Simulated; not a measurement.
# Mo6Sc2, a composed functional: a self-consistent calculation at fixed positions

Program: an electronic-structure code (development build), plane waves with its own PAW datasets. The cell is a known structure type with other elements put in, at an estimated volume. It was generated, and needn't be a real material.

## Input

Lengths are in Å, energies in eV and positions fractional. Keys for the starting density, mixing and convergence are left out.

```yaml
crystal:
  lattice:
    - [5.222794, 0.0, 0.0]
    - [0.0, 5.222794, 0.0]
    - [0.0, 0.0, 5.222794]
  atoms:
    - { symbol: Mo, position: [0.25, 0.0, 0.5] }
    - { symbol: Mo, position: [0.5, 0.75, 0.0] }
    - { symbol: Mo, position: [0.75, 0.0, 0.5] }
    - { symbol: Mo, position: [0.5, 0.25, 0.0] }
    - { symbol: Mo, position: [0.0, 0.5, 0.75] }
    - { symbol: Mo, position: [0.0, 0.5, 0.25] }
    - { symbol: Sc, position: [0.0, 0.0, 0.0] }
    - { symbol: Sc, position: [0.5, 0.5, 0.5] }
kpoints:
  mp_grid: { grid: [4, 4, 4], shift: [0.0, 0.0, 0.0] }
magnetization:
  spin_polarized: false
scf:
  occupations: { method: gaussian, width: 0.1115 }
  lower_state_search: "off"
hamiltonian:
  pseudopotentials: { kind: paw }
  xc: { exchange: slater, correlation: lyp }
basis:
  ecutwfc: 420
```

## Result

- Free energy: -32897.8686 eV per cell, -4112.2336 eV per atom (its zero depends on the PAW datasets)
- Energy extrapolated to zero smearing: -32897.8609 eV per cell
- Valence electrons: 106
- k-points at the start of the run: 10
- Spin: not polarised

Electrons near each atom are the smooth valence density's integral over a sphere (radii in Å: Mo 1.40, Sc 1.40). The spheres may overlap, only waves up to 11 Å⁻¹ are summed, and the values aren't ionic charges.

| Atom | Electrons |
|---|---|
| Mo 1 | 12.60 |
| Mo 2 | 12.60 |
| Mo 3 | 12.60 |
| Mo 4 | 12.60 |
| Mo 5 | 12.60 |
| Mo 6 | 12.60 |
| Sc 7 | 9.89 |
| Sc 8 | 9.89 |

Long-wave Fourier components of the smooth valence density, as its integral over the cell times exp(-iG·r), in electrons:

| h k l | d, Å | Re | Im |
|---|---|---|---|
| 0 1 1 | 3.693 | -3.67 | 0.00 |
| 0 1 -1 | 3.693 | -3.67 | 0.00 |
| 1 0 1 | 3.693 | -3.67 | 0.00 |
| 1 0 -1 | 3.693 | -3.67 | 0.00 |
| 1 1 0 | 3.693 | -3.67 | 0.00 |
| 1 -1 0 | 3.693 | -3.67 | 0.00 |
| 0 0 2 | 2.611 | 24.1 | 0.00 |
| 0 2 0 | 2.611 | 24.1 | 0.00 |
| 2 0 0 | 2.611 | 24.1 | 0.00 |
| 0 1 2 | 2.336 | 22.2 | 0.00 |
| 0 1 -2 | 2.336 | 22.2 | 0.00 |
| 0 2 1 | 2.336 | -22.2 | 0.00 |
| 0 2 -1 | 2.336 | -22.2 | 0.00 |
| 1 0 2 | 2.336 | -22.2 | 0.00 |

This state isn't known to be the ground state.
